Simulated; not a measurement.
# ClAg, a composed functional: a self-consistent calculation at fixed positions

Program: an electronic-structure code (development build), plane waves with its own PAW datasets. The system is an isolated atom, molecule or cluster in a periodic box.

## Input

Lengths are in Å, energies in eV and positions fractional. Keys for the starting density, mixing and convergence are left out.

```yaml
crystal:
  lattice:
    - [10.800435, 0.0, 0.0]
    - [0.0, 11.618831, 0.0]
    - [0.0, 0.0, 11.603618]
  atoms:
    - { symbol: Cl, position: [0.9197, 0.903439, 0.869571] }
    - { symbol: Ag, position: [0.005203, 0.039147, 0.994914] }
kpoints:
  mp_grid: { grid: [1, 1, 1], shift: [0.0, 0.0, 0.0] }
magnetization:
  spin_polarized: false
scf:
  occupations: { method: gaussian, width: 0.0159 }
  lower_state_search: "off"
hamiltonian:
  pseudopotentials: { kind: paw }
  xc: { exchange: r2scan, correlation: pbe }
basis:
  ecutwfc: 500
```

## Result

- Free energy: -8686.2405 eV per cell, -4343.1202 eV per atom (its zero depends on the PAW datasets)
- Energy extrapolated to zero smearing: -8686.2405 eV per cell
- Valence electrons: 26
- k-points at the start of the run: 1
- Spin: not polarised

Electrons near each atom are the smooth valence density's integral over a sphere (radii in Å: Cl 1.28, Ag 1.40). The spheres may overlap, only waves up to 11 Å⁻¹ are summed, and the values aren't ionic charges.

| Atom | Electrons |
|---|---|
| Cl 1 | 6.22 |
| Ag 2 | 17.87 |

Long-wave Fourier components of the smooth valence density, as its integral over the cell times exp(-iG·r), in electrons:

| h k l | d, Å | Re | Im |
|---|---|---|---|
| 0 1 0 | 11.619 | 23.3 | -0.30 |
| 0 0 1 | 11.604 | 22.9 | 5.81 |
| 1 0 0 | 10.800 | 24.1 | 2.84 |
| 0 1 1 | 8.210 | 18.2 | 3.06 |
| 0 1 -1 | 8.210 | 23.4 | -6.22 |
| 1 1 0 | 7.911 | 19.8 | 1.26 |
| 1 -1 0 | 7.911 | 23.7 | 3.00 |
| 1 0 1 | 7.906 | 19.1 | 6.55 |
| 1 0 -1 | 7.906 | 23.7 | -3.20 |
| 1 1 1 | 6.536 | 14.3 | 1.96 |
| 1 1 -1 | 6.536 | 22.2 | -3.36 |
| 1 -1 1 | 6.536 | 21.2 | 8.30 |
| 1 -1 -1 | 6.536 | 20.6 | -2.02 |
| 0 2 0 | 5.809 | 16.9 | -2.10 |

This state isn't known to be the ground state.
